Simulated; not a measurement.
# Ce2Cl2O4H4, r2SCAN: a self-consistent calculation at fixed positions

Program: an electronic-structure code (development build), plane waves with its own PAW datasets. The cell is a known structure type with other elements put in, at an estimated volume. It was generated, and needn't be a real material.

## Input

Lengths are in Å, energies in eV and positions fractional. Keys for the starting density, mixing and convergence are left out.

```yaml
crystal:
  lattice:
    - [6.423019, 0.0, 0.0]
    - [0.0, 3.714933, 0.0]
    - [-1.910187, 0.0, 6.542091]
  atoms:
    - { symbol: Ce, position: [0.28392, 0.25, 0.11139] }
    - { symbol: Ce, position: [0.71608, 0.75, 0.88861] }
    - { symbol: Cl, position: [0.2312, 0.75, 0.4264] }
    - { symbol: Cl, position: [0.7688, 0.25, 0.5736] }
    - { symbol: O, position: [0.1063, 0.75, 0.9087] }
    - { symbol: O, position: [0.8937, 0.25, 0.0913] }
    - { symbol: H, position: [0.1304, 0.75, 0.7686] }
    - { symbol: H, position: [0.8696, 0.25, 0.2314] }
    - { symbol: O, position: [0.5479, 0.75, 0.1612] }
    - { symbol: O, position: [0.4521, 0.25, 0.8388] }
    - { symbol: H, position: [0.6557, 0.75, 0.301] }
    - { symbol: H, position: [0.3443, 0.25, 0.699] }
kpoints:
  mp_grid: { grid: [3, 5, 3], shift: [0.5, 0.5, 0.0] }
magnetization:
  spin_polarized: false
scf:
  occupations: { method: fermi_dirac, width: 0.0194 }
  lower_state_search: standard
hamiltonian:
  pseudopotentials: { kind: paw }
  xc: r2scan
basis:
  ecutwfc: 500
```

## Result

- Free energy: -17699.6399 eV per cell, -1474.9700 eV per atom (its zero depends on the PAW datasets)
- Energy extrapolated to zero smearing: -17699.6212 eV per cell
- Valence electrons: 66
- k-points at the start of the run: 15
- Spin: not polarised

Electrons near each atom are the smooth valence density's integral over a sphere (radii in Å: Ce 1.40, Cl 1.28, O 0.95, H 0.66). The spheres may overlap, only waves up to 11 Å⁻¹ are summed, and the values aren't ionic charges.

| Atom | Electrons |
|---|---|
| Ce 1 | 9.31 |
| Ce 2 | 9.31 |
| Cl 3 | 6.26 |
| Cl 4 | 6.26 |
| O 5 | 5.88 |
| O 6 | 5.88 |
| H 7 | 0.94 |
| H 8 | 0.94 |
| O 9 | 5.88 |
| O 10 | 5.88 |
| H 11 | 0.94 |
| H 12 | 0.94 |

Long-wave Fourier components of the smooth valence density, as its integral over the cell times exp(-iG·r), in electrons:

| h k l | d, Å | Re | Im |
|---|---|---|---|
| 0 0 1 | 6.542 | 18.8 | 0.00 |
| 1 0 0 | 6.166 | -4.19 | 0.00 |
| 1 0 -1 | 5.287 | 5.01 | 0.00 |
| 1 0 1 | 3.966 | -5.95 | 0.00 |
| 1 0 -2 | 3.297 | 3.25 | 0.00 |
| 0 0 2 | 3.271 | 4.43 | 0.00 |
| 0 1 1 | 3.230 | -0.23 | 0.00 |
| 0 1 -1 | 3.230 | 0.23 | 0.00 |
| 1 1 0 | 3.182 | 0.71 | 0.00 |
| 1 -1 0 | 3.182 | -0.71 | 0.00 |
| 2 0 -1 | 3.150 | 3.23 | 0.00 |
| 2 0 0 | 3.083 | -6.57 | 0.00 |
| 1 1 -1 | 3.040 | 1.20 | 0.00 |
| 1 -1 -1 | 3.040 | -1.20 | 0.00 |

This state isn't known to be the ground state.
